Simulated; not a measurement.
# CaMgC2O6Be2Li2Sb2, PBE: a self-consistent calculation at fixed positions

Program: an electronic-structure code (development build), plane waves with its own PAW datasets. The cell is a stack of two films. It was generated, and needn't be a real material.

## Input

Lengths are in Å, energies in eV and positions fractional. Keys for the starting density, mixing and convergence are left out.

```yaml
crystal:
  lattice:
    - [4.437112, 0.010033, -0.043423]
    - [-0.014333, -6.344948, -0.012851]
    - [-0.075625, 0.015668, 7.858592]
  atoms:
    - { symbol: Ca, position: [0.911303, 0.224297, 0.048334] }
    - { symbol: Mg, position: [0.383324, 0.72745, 0.047504] }
    - { symbol: C, position: [0.401535, 0.112531, 0.324933] }
    - { symbol: C, position: [0.905178, 0.647532, 0.283432] }
    - { symbol: O, position: [0.514286, 0.026163, 0.154018] }
    - { symbol: O, position: [0.589077, 0.209298, 0.433541] }
    - { symbol: O, position: [0.120109, 0.10699, 0.341051] }
    - { symbol: O, position: [0.803218, 0.728746, 0.413791] }
    - { symbol: O, position: [0.72744, 0.566238, 0.171929] }
    - { symbol: O, position: [0.159995, 0.625742, 0.283053] }
    - { symbol: Be, position: [0.041912, 0.472567, 0.870474] }
    - { symbol: Be, position: [0.494886, 0.970219, 0.719111] }
    - { symbol: Li, position: [0.044182, 0.644653, 0.579665] }
    - { symbol: Li, position: [0.995112, 0.151095, 0.56594] }
    - { symbol: Sb, position: [0.995765, 0.87057, 0.874659] }
    - { symbol: Sb, position: [0.525738, 0.36459, 0.716879] }
kpoints:
  mp_grid: { grid: [4, 3, 3], shift: [0.5, 0.0, 0.0] }
magnetization:
  spin_polarized: false
scf:
  occupations: { method: fermi_dirac }
  lower_state_search: "off"
hamiltonian:
  pseudopotentials: { kind: paw }
  xc: pbe
basis:
  ecutwfc: 420
```

## Result

- Free energy: -21208.5151 eV per cell, -1325.5322 eV per atom (its zero depends on the PAW datasets)
- Energy extrapolated to zero smearing: -21208.5096 eV per cell
- Valence electrons: 104
- k-points at the start of the run: 18
- Spin: not polarised

Electrons near each atom are the smooth valence density's integral over a sphere (radii in Å: Ca 1.40, Mg 1.40, C 1.06, O 0.95, Be 1.31, Li 1.40, Sb 1.40). The spheres may overlap, only waves up to 11 Å⁻¹ are summed, and the values aren't ionic charges.

| Atom | Electrons |
|---|---|
| Ca 1 | 8.67 |
| Mg 2 | 9.34 |
| C 3 | 5.22 |
| C 4 | 6.95 |
| O 5 | 5.69 |
| O 6 | 5.86 |
| O 7 | 5.97 |
| O 8 | 6.06 |
| O 9 | 6.00 |
| O 10 | 6.21 |
| Be 11 | 1.87 |
| Be 12 | 1.52 |
| Li 13 | 3.39 |
| Li 14 | 3.12 |
| Sb 15 | 13.46 |
| Sb 16 | 13.17 |

Long-wave Fourier components of the smooth valence density, as its integral over the cell times exp(-iG·r), in electrons:

| h k l | d, Å | Re | Im |
|---|---|---|---|
| 0 0 1 | 7.857 | 9.26 | -9.61 |
| 0 1 0 | 6.345 | 2.37 | 2.82 |
| 0 1 -1 | 4.946 | -1.76 | 12.8 |
| 0 1 1 | 4.927 | 10.6 | 8.65 |
| 1 0 0 | 4.436 | 2.68 | 5.07 |
| 0 0 2 | 3.929 | -5.76 | 4.90 |
| 1 0 -1 | 3.896 | 4.41 | -1.06 |
| 1 0 1 | 3.832 | 3.41 | -3.69 |
| 1 -1 0 | 3.644 | 1.97 | -17.1 |
| 1 1 0 | 3.628 | 11.5 | 7.87 |
| 0 1 -2 | 3.346 | 15.6 | -7.84 |
| 0 1 2 | 3.334 | 1.16 | 14.1 |
| 1 -1 -1 | 3.323 | -12.2 | -0.49 |
| 1 1 -1 | 3.317 | 25.1 | -27.4 |

This state isn't known to be the ground state.
